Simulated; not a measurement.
# Ir6Hf2, PBE: a self-consistent calculation at fixed positions

Program: an electronic-structure code (development build), plane waves with its own PAW datasets. The cell is strained, with displaced atoms. It was generated, and needn't be a real material.

## Input

Lengths are in Å, energies in eV and positions fractional. Keys for the starting density, mixing and convergence are left out.

```yaml
crystal:
  lattice:
    - [7.914216, 0.113417, -0.126808]
    - [0.056709, 4.037269, -0.181511]
    - [-0.063404, -0.181511, 4.026607]
  atoms:
    - { symbol: Ir, position: [0.999854, 0.484514, 0.488062] }
    - { symbol: Ir, position: [0.504425, 0.500653, 0.500213] }
    - { symbol: Ir, position: [0.236736, 0.999147, 0.498103] }
    - { symbol: Ir, position: [0.760229, 0.012585, 0.511364] }
    - { symbol: Ir, position: [0.245639, 0.490634, 0.99672] }
    - { symbol: Ir, position: [0.733457, 0.496882, 0.980909] }
    - { symbol: Hf, position: [0.002308, 0.992404, 0.995727] }
    - { symbol: Hf, position: [0.495516, 0.003604, 0.999777] }
kpoints:
  mp_grid: { grid: [3, 5, 5], shift: [0.5, 0.0, 0.0] }
magnetization:
  spin_polarized: false
scf:
  occupations: { method: fermi_dirac }
  lower_state_search: "off"
hamiltonian:
  pseudopotentials: { kind: paw }
  xc: pbe
basis:
  ecutwfc: 420
```

## Result

- Free energy: -103059.6767 eV per cell, -12882.4596 eV per atom (its zero depends on the PAW datasets)
- Energy extrapolated to zero smearing: -103059.5742 eV per cell
- Valence electrons: 154
- k-points at the start of the run: 38
- Spin: not polarised

Electrons near each atom are the smooth valence density's integral over a sphere (radii in Å: Ir 1.40, Hf 1.40). The spheres may overlap, only waves up to 11 Å⁻¹ are summed, and the values aren't ionic charges.

| Atom | Electrons |
|---|---|
| Ir 1 | 16.09 |
| Ir 2 | 16.05 |
| Ir 3 | 16.08 |
| Ir 4 | 16.07 |
| Ir 5 | 16.07 |
| Ir 6 | 16.08 |
| Hf 7 | 24.28 |
| Hf 8 | 24.20 |

Long-wave Fourier components of the smooth valence density, as its integral over the cell times exp(-iG·r), in electrons:

| h k l | d, Å | Re | Im |
|---|---|---|---|
| 1 0 0 | 7.909 | 1.13 | -0.65 |
| 0 1 0 | 4.024 | 15.9 | -2.55 |
| 0 0 1 | 4.013 | 15.8 | 2.14 |
| 2 0 0 | 3.955 | 16.3 | -3.82 |
| 1 1 0 | 3.625 | 3.21 | -1.01 |
| 1 0 -1 | 3.623 | -0.46 | -0.80 |
| 1 -1 0 | 3.549 | 2.13 | -1.26 |
| 1 0 1 | 3.536 | -4.60 | -1.76 |
| 0 1 -1 | 2.977 | 14.9 | 0.88 |
| 2 0 -1 | 2.860 | 14.6 | 0.94 |
| 2 1 0 | 2.858 | 14.8 | 4.05 |
| 1 1 -1 | 2.825 | -1.96 | 0.52 |
| 2 -1 0 | 2.784 | 14.5 | 2.06 |
| 2 0 1 | 2.776 | 14.8 | -3.14 |

This state isn't known to be the ground state.
